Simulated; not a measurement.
# Ba4O12Co2W2, PBE +U: a self-consistent calculation at fixed positions

Program: an electronic-structure code (development build), plane waves with its own PAW datasets. The cell is a known structure type with other elements put in, at an estimated volume. It was generated, and needn't be a real material.

## Input

Lengths are in Å, energies in eV and positions fractional. Keys for the starting density, mixing and convergence are left out.

```yaml
crystal:
  lattice:
    - [4.10530072, 4.10530072, 8.21060144]
    - [-4.10530072, 4.10530072, 0.0]
    - [4.10530072, 4.10530072, 0.0]
  atoms:
    - { symbol: Ba, position: [0.25, 0.0, 0.25] }
    - { symbol: Ba, position: [0.75, 0.5, 0.25] }
    - { symbol: Ba, position: [0.25, 0.5, 0.75] }
    - { symbol: Ba, position: [0.75, 0.0, 0.75] }
    - { symbol: O, position: [0.0, 0.75, 0.25] }
    - { symbol: O, position: [0.5, 0.25, 0.25] }
    - { symbol: O, position: [0.0, 0.25, 0.25] }
    - { symbol: O, position: [0.5, 0.75, 0.25] }
    - { symbol: O, position: [0.0, 0.25, 0.75] }
    - { symbol: O, position: [0.5, 0.75, 0.75] }
    - { symbol: O, position: [0.0, 0.75, 0.75] }
    - { symbol: O, position: [0.5, 0.25, 0.75] }
    - { symbol: O, position: [0.25, 0.0, 0.75] }
    - { symbol: O, position: [0.75, 0.5, 0.75] }
    - { symbol: O, position: [0.25, 0.5, 0.25] }
    - { symbol: O, position: [0.75, 0.0, 0.25] }
    - { symbol: Co, position: [0.0, 0.0, 0.0] }
    - { symbol: Co, position: [0.5, 0.5, 0.0] }
    - { symbol: W, position: [0.0, 0.5, 0.5] }
    - { symbol: W, position: [0.5, 0.0, 0.5] }
kpoints:
  mp_grid: { grid: [3, 3, 4], shift: [0.5, 0.0, 0.0] }
magnetization:
  spin_polarized: true
scf:
  occupations: { method: fermi_dirac }
hamiltonian:
  pseudopotentials: { kind: paw }
  xc: pbe
  hubbard:
    projectors: all-electron-ortho-atomic
    sites: [{ species: Co, l: d, u_eff: 2.85 }]
basis:
  ecutwfc: 420
```

## Result

- Free energy: -61642.3471 eV per cell, -3082.1174 eV per atom (its zero depends on the PAW datasets)
- Energy extrapolated to zero smearing: -61642.3465 eV per cell
- Valence electrons: 174
- k-points at the start of the run: 19 (the crystal's symmetry wasn't imposed)
- Spin: collinear
- Total spin moment of the cell: about 6.0 μB

Electrons near each atom are the smooth valence density's integral over a sphere (radii in Å: Ba 1.40, O 0.95, Co 1.39, W 1.40). The spheres may overlap, only waves up to 11 Å⁻¹ are summed, and the values aren't ionic charges. The spin moments are the program's own, from other spheres that don't overlap.

| Atom | Electrons | Spin moment, μB |
|---|---|---|
| Ba 1 | 7.38 | 0.00 |
| Ba 2 | 7.38 | 0.00 |
| Ba 3 | 7.38 | 0.00 |
| Ba 4 | 7.38 | 0.00 |
| O 5 | 5.66 | 0.04 |
| O 6 | 5.66 | 0.04 |
| O 7 | 5.66 | 0.04 |
| O 8 | 5.66 | 0.04 |
| O 9 | 5.66 | 0.04 |
| O 10 | 5.66 | 0.04 |
| O 11 | 5.66 | 0.04 |
| O 12 | 5.66 | 0.04 |
| O 13 | 5.66 | 0.04 |
| O 14 | 5.66 | 0.04 |
| O 15 | 5.66 | 0.04 |
| O 16 | 5.66 | 0.04 |
| Co 17 | 16.66 | 2.56 |
| Co 18 | 16.66 | 2.56 |
| W 19 | 12.55 | 0.02 |
| W 20 | 12.55 | 0.02 |

Long-wave Fourier components of the smooth valence density, as its integral over the cell times exp(-iG·r), in electrons:

| h k l | d, Å | Re | Im |
|---|---|---|---|
| 0 0 1 | 4.740 | 8.85 | 0.00 |
| 1 1 0 | 4.740 | 8.85 | 0.00 |
| 1 -1 0 | 4.740 | 8.87 | 0.00 |
| 2 0 1 | 4.740 | 8.87 | 0.00 |
| 1 1 1 | 4.105 | 46.1 | 0.00 |
| 1 -1 1 | 4.105 | 46.1 | 0.00 |
| 2 0 0 | 4.105 | 46.1 | 0.00 |
| 0 1 1 | 3.672 | 0.03 | 0.00 |
| 2 1 1 | 3.672 | -0.03 | 0.00 |
| 2 -1 0 | 3.352 | 0.03 | 0.00 |
| 3 0 1 | 3.352 | -0.03 | 0.00 |
| 0 2 0 | 2.903 | 33.3 | 0.00 |
| 1 1 -1 | 2.903 | 33.3 | 0.00 |
| 1 -1 -1 | 2.903 | 33.3 | 0.00 |

This state isn't known to be the ground state.
